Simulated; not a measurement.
# Cu2PZnSe4, a composed functional: a self-consistent calculation at fixed positions

Program: an electronic-structure code (development build), plane waves with its own PAW datasets. The cell is a known structure type with other elements put in, at an estimated volume. It was generated, and needn't be a real material.

## Input

Lengths are in Å, energies in eV and positions fractional. Keys for the starting density, mixing and convergence are left out.

```yaml
crystal:
  lattice:
    - [0.0, 5.561555, 0.0]
    - [5.561555, 0.0, 0.0]
    - [2.780778, 2.780778, -5.474728]
  atoms:
    - { symbol: Cu, position: [0.25, 0.75, 0.5] }
    - { symbol: Cu, position: [0.75, 0.25, 0.5] }
    - { symbol: P, position: [0.5, 0.5, 0.0] }
    - { symbol: Zn, position: [0.0, 0.0, 0.0] }
    - { symbol: Se, position: [0.3794, 0.3794, 0.7526] }
    - { symbol: Se, position: [0.6206, 0.132, 0.2474] }
    - { symbol: Se, position: [0.868, 0.868, 0.7526] }
    - { symbol: Se, position: [0.132, 0.6206, 0.2474] }
kpoints:
  mp_grid: { grid: [2, 2, 2], shift: [0, 0, 0] }
magnetization:
  spin_polarized: false
scf:
  occupations: { method: methfessel_paxton, width: 0.2921 }
hamiltonian:
  pseudopotentials: { kind: paw }
  xc:
    exchange: pbe
    correlation: pbe
    exx: { coeff: 0.161, omega: 0.23 }
basis:
  ecutwfc: 420
```

## Result

The hybrid ran on the mesh above. Its free energy and density were then corrected to a 4×4×4 mesh, by adding the change that a PBE run showed between the two meshes.

- Free energy: -39205.6192 eV per cell, -4900.7024 eV per atom (its zero depends on the PAW datasets)
- Valence electrons: 119
- k-points at the start of the run: 4
- Spin: not polarised

Electrons near each atom are the smooth valence density's integral over a sphere (radii in Å: Cu 1.40, P 1.39, Zn 1.40, Se 1.40). The spheres may overlap, only waves up to 11 Å⁻¹ are summed, and the values aren't ionic charges.

| Atom | Electrons |
|---|---|
| Cu 1 | 18.66 |
| Cu 2 | 18.66 |
| P 3 | 4.52 |
| Zn 4 | 11.36 |
| Se 5 | 15.16 |
| Se 6 | 15.16 |
| Se 7 | 15.16 |
| Se 8 | 15.16 |

Long-wave Fourier components of the smooth valence density, as its integral over the cell times exp(-iG·r), in electrons:

| h k l | d, Å | Re | Im |
|---|---|---|---|
| 0 0 1 | 5.475 | -19.8 | 0.00 |
| 0 1 1 | 4.959 | 5.60 | 0.00 |
| 1 0 1 | 4.959 | 5.60 | 0.00 |
| 0 1 0 | 4.959 | 5.60 | 0.00 |
| 1 0 0 | 4.959 | 5.60 | 0.00 |
| 1 -1 0 | 3.933 | -20.2 | 0.00 |
| 1 1 1 | 3.933 | -20.2 | 0.00 |
| 1 1 2 | 3.194 | 40.6 | -45.1 |
| 1 -1 1 | 3.194 | 40.6 | 45.1 |
| 1 -1 -1 | 3.194 | 40.6 | -45.1 |
| 1 1 0 | 3.194 | 40.6 | 45.1 |
| 0 1 2 | 3.051 | 7.95 | 0.00 |
| 0 1 -1 | 3.051 | 7.95 | 0.00 |
| 1 0 2 | 3.051 | 7.95 | 0.00 |

This state isn't known to be the ground state.
